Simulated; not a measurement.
# Ge2GdOs2, r2SCAN: a self-consistent calculation at fixed positions

Program: an electronic-structure code (development build), plane waves with its own PAW datasets. The cell is a known structure type with other elements put in, at an estimated volume. It was generated, and needn't be a real material.

## Input

Lengths are in Å, energies in eV and positions fractional. Keys for the starting density, mixing and convergence are left out.

```yaml
crystal:
  lattice:
    - [0.0, 4.308752, 0.0]
    - [4.308752, 0.0, 0.0]
    - [2.154376, 2.154376, -5.026878]
  atoms:
    - { symbol: Ge, position: [0.375, 0.375, 0.25] }
    - { symbol: Ge, position: [0.625, 0.625, 0.75] }
    - { symbol: Gd, position: [0.0, 0.0, 0.0] }
    - { symbol: Os, position: [0.75, 0.25, 0.5] }
    - { symbol: Os, position: [0.25, 0.75, 0.5] }
kpoints:
  mp_grid: { grid: [5, 5, 4], shift: [0.5, 0.5, 0.5] }
magnetization:
  spin_polarized: false
scf:
  occupations: { method: fermi_dirac }
  lower_state_search: standard
hamiltonian:
  pseudopotentials: { kind: paw }
  xc: r2scan
basis:
  ecutwfc: 500
```

## Result

- Free energy: -40741.3390 eV per cell, -8148.2678 eV per atom (its zero depends on the PAW datasets)
- Energy extrapolated to zero smearing: -40741.2407 eV per cell
- Valence electrons: 78
- k-points at the start of the run: 30
- Spin: not polarised

Electrons near each atom are the smooth valence density's integral over a sphere (radii in Å: Ge 1.40, Gd 1.40, Os 1.40). The spheres may overlap, only waves up to 11 Å⁻¹ are summed, and the values aren't ionic charges.

| Atom | Electrons |
|---|---|
| Ge 1 | 13.47 |
| Ge 2 | 13.47 |
| Gd 3 | 15.76 |
| Os 4 | 14.96 |
| Os 5 | 14.96 |

Long-wave Fourier components of the smooth valence density, as its integral over the cell times exp(-iG·r), in electrons:

| h k l | d, Å | Re | Im |
|---|---|---|---|
| 0 0 1 | 5.027 | -11.6 | 0.00 |
| 0 1 0 | 3.960 | -2.86 | 0.00 |
| 0 1 1 | 3.960 | -2.87 | 0.00 |
| 1 0 0 | 3.960 | -2.86 | 0.00 |
| 1 0 1 | 3.960 | -2.87 | 0.00 |
| 1 1 1 | 3.047 | 11.7 | 0.00 |
| 1 -1 0 | 3.047 | 11.7 | 0.00 |
| 0 1 2 | 2.645 | 22.0 | 0.00 |
| 0 1 -1 | 2.645 | 22.0 | 0.00 |
| 1 0 2 | 2.645 | 22.0 | 0.00 |
| 1 0 -1 | 2.645 | 22.0 | 0.00 |
| 1 1 0 | 2.606 | 24.7 | 0.00 |
| 1 1 2 | 2.606 | 24.7 | 0.00 |
| 1 -1 1 | 2.606 | 24.7 | 0.00 |

This state isn't known to be the ground state.
